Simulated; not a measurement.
# HfLi2F6, PBE: a self-consistent calculation at fixed positions

Program: an electronic-structure code (development build), plane waves with its own PAW datasets. The cell is strained, with displaced atoms. It was generated, and needn't be a real material.

## Input

Lengths are in Å, energies in eV and positions fractional. Keys for the starting density, mixing and convergence are left out.

```yaml
crystal:
  lattice:
    - [2.469802, 4.22993, -0.025535]
    - [-2.42546, 4.204328, -0.053052]
    - [0.025692, -0.042363, 4.591592]
  atoms:
    - { symbol: Hf, position: [0.998184, 0.007696, 0.041498] }
    - { symbol: Li, position: [0.334786, 0.342576, 0.49366] }
    - { symbol: Li, position: [0.642912, 0.6681, 0.52755] }
    - { symbol: F, position: [0.980489, 0.37505, 0.259202] }
    - { symbol: F, position: [0.681888, 0.028257, 0.279037] }
    - { symbol: F, position: [0.300117, 0.681052, 0.251061] }
    - { symbol: F, position: [0.665215, 0.335817, 0.747503] }
    - { symbol: F, position: [0.300192, 0.039612, 0.753291] }
    - { symbol: F, position: [0.050606, 0.628687, 0.743205] }
kpoints:
  mp_grid: { grid: [4, 4, 4], shift: [0.5, 0.5, 0.5] }
magnetization:
  spin_polarized: false
scf:
  occupations: { method: fermi_dirac }
  lower_state_search: "off"
hamiltonian:
  pseudopotentials: { kind: paw }
  xc: pbe
basis:
  ecutwfc: 420
```

## Result

- Free energy: -20993.9507 eV per cell, -2332.6612 eV per atom (its zero depends on the PAW datasets)
- Energy extrapolated to zero smearing: -20993.9507 eV per cell
- Valence electrons: 74
- k-points at the start of the run: 32
- Spin: not polarised

Electrons near each atom are the smooth valence density's integral over a sphere (radii in Å: Hf 1.40, Li 1.40, F 0.96). The spheres may overlap, only waves up to 11 Å⁻¹ are summed, and the values aren't ionic charges.

| Atom | Electrons |
|---|---|
| Hf 1 | 24.78 |
| Li 2 | 4.30 |
| Li 3 | 3.47 |
| F 4 | 6.77 |
| F 5 | 6.83 |
| F 6 | 6.85 |
| F 7 | 6.76 |
| F 8 | 6.76 |
| F 9 | 6.74 |

Long-wave Fourier components of the smooth valence density, as its integral over the cell times exp(-iG·r), in electrons:

| h k l | d, Å | Re | Im |
|---|---|---|---|
| 0 0 1 | 4.591 | 14.1 | -4.81 |
| 1 0 0 | 4.253 | 20.6 | -1.97 |
| 1 1 0 | 4.216 | 19.7 | 1.39 |
| 0 1 0 | 4.214 | 15.7 | -3.21 |
| 1 1 -1 | 3.135 | 17.5 | 3.54 |
| 0 1 -1 | 3.134 | 16.9 | 4.54 |
| 1 0 1 | 3.121 | 21.5 | -6.24 |
| 1 0 -1 | 3.119 | 16.7 | 4.87 |
| 1 1 1 | 3.077 | 20.3 | -6.82 |
| 0 1 1 | 3.075 | 20.2 | -5.71 |
| 2 1 0 | 2.449 | 4.97 | 0.77 |
| 1 -1 0 | 2.447 | 1.23 | 0.10 |
| 1 2 0 | 2.426 | 7.00 | 0.50 |
| 0 0 2 | 2.295 | -11.8 | -5.62 |

This state isn't known to be the ground state.
